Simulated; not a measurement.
# Ge4Mo4In2, PBE: a self-consistent calculation at fixed positions

Program: an electronic-structure code (development build), plane waves with its own PAW datasets. The cell is a known structure type with other elements put in, then strained and with its atoms displaced. It was generated, and needn't be a real material.

## Input

Lengths are in Å, energies in eV and positions fractional. Keys for the starting density, mixing and convergence are left out.

```yaml
crystal:
  lattice:
    - [6.83652, -0.01389, -0.005123]
    - [-0.01389, 6.801082, 0.007407]
    - [-0.002956, 0.004274, 3.898498]
  atoms:
    - { symbol: Ge, position: [0.388246, 0.848085, 0.001277] }
    - { symbol: Ge, position: [0.115754, 0.396267, 0.045118] }
    - { symbol: Ge, position: [0.631716, 0.133254, 0.896081] }
    - { symbol: Ge, position: [0.86361, 0.603275, 0.966637] }
    - { symbol: Mo, position: [0.183638, 0.651702, 0.448364] }
    - { symbol: Mo, position: [0.292448, 0.119128, 0.537182] }
    - { symbol: Mo, position: [0.773581, 0.30237, 0.483384] }
    - { symbol: Mo, position: [0.676807, 0.806995, 0.609501] }
    - { symbol: In, position: [0.021645, 0.9934, 0.044482] }
    - { symbol: In, position: [0.472099, 0.502966, 0.020931] }
kpoints:
  mp_grid: { grid: [3, 3, 5], shift: [0.5, 0.5, 0.5] }
magnetization:
  spin_polarized: false
scf:
  occupations: { method: fermi_dirac }
  lower_state_search: "off"
hamiltonian:
  pseudopotentials: { kind: paw }
  xc: pbe
basis:
  ecutwfc: 420
```

## Result

- Free energy: -48191.9009 eV per cell, -4819.1901 eV per atom (its zero depends on the PAW datasets)
- Energy extrapolated to zero smearing: -48191.7679 eV per cell
- Valence electrons: 138
- k-points at the start of the run: 23
- Spin: not polarised

Electrons near each atom are the smooth valence density's integral over a sphere (radii in Å: Ge 1.40, Mo 1.40, In 1.40). The spheres may overlap, only waves up to 11 Å⁻¹ are summed, and the values aren't ionic charges.

| Atom | Electrons |
|---|---|
| Ge 1 | 13.42 |
| Ge 2 | 13.37 |
| Ge 3 | 13.54 |
| Ge 4 | 13.36 |
| Mo 5 | 12.62 |
| Mo 6 | 12.45 |
| Mo 7 | 12.64 |
| Mo 8 | 12.69 |
| In 9 | 11.59 |
| In 10 | 11.74 |

Long-wave Fourier components of the smooth valence density, as its integral over the cell times exp(-iG·r), in electrons:

| h k l | d, Å | Re | Im |
|---|---|---|---|
| 1 0 0 | 6.837 | -2.35 | -1.13 |
| 0 1 0 | 6.801 | -2.15 | 3.14 |
| 1 -1 0 | 4.831 | -15.2 | 1.32 |
| 1 1 0 | 4.812 | -5.74 | -3.40 |
| 0 0 1 | 3.898 | 23.2 | 6.43 |
| 2 0 0 | 3.418 | -10.6 | -6.07 |
| 0 2 0 | 3.401 | 2.04 | -6.04 |
| 1 0 -1 | 3.389 | 14.5 | 9.45 |
| 0 1 1 | 3.385 | -6.31 | 12.9 |
| 1 0 1 | 3.384 | -12.5 | -11.4 |
| 0 1 -1 | 3.379 | -5.09 | -5.04 |
| 2 -1 0 | 3.059 | 11.0 | -6.09 |
| 1 -2 0 | 3.050 | 4.53 | -9.33 |
| 2 1 0 | 3.049 | -11.7 | 1.53 |

This state isn't known to be the ground state.
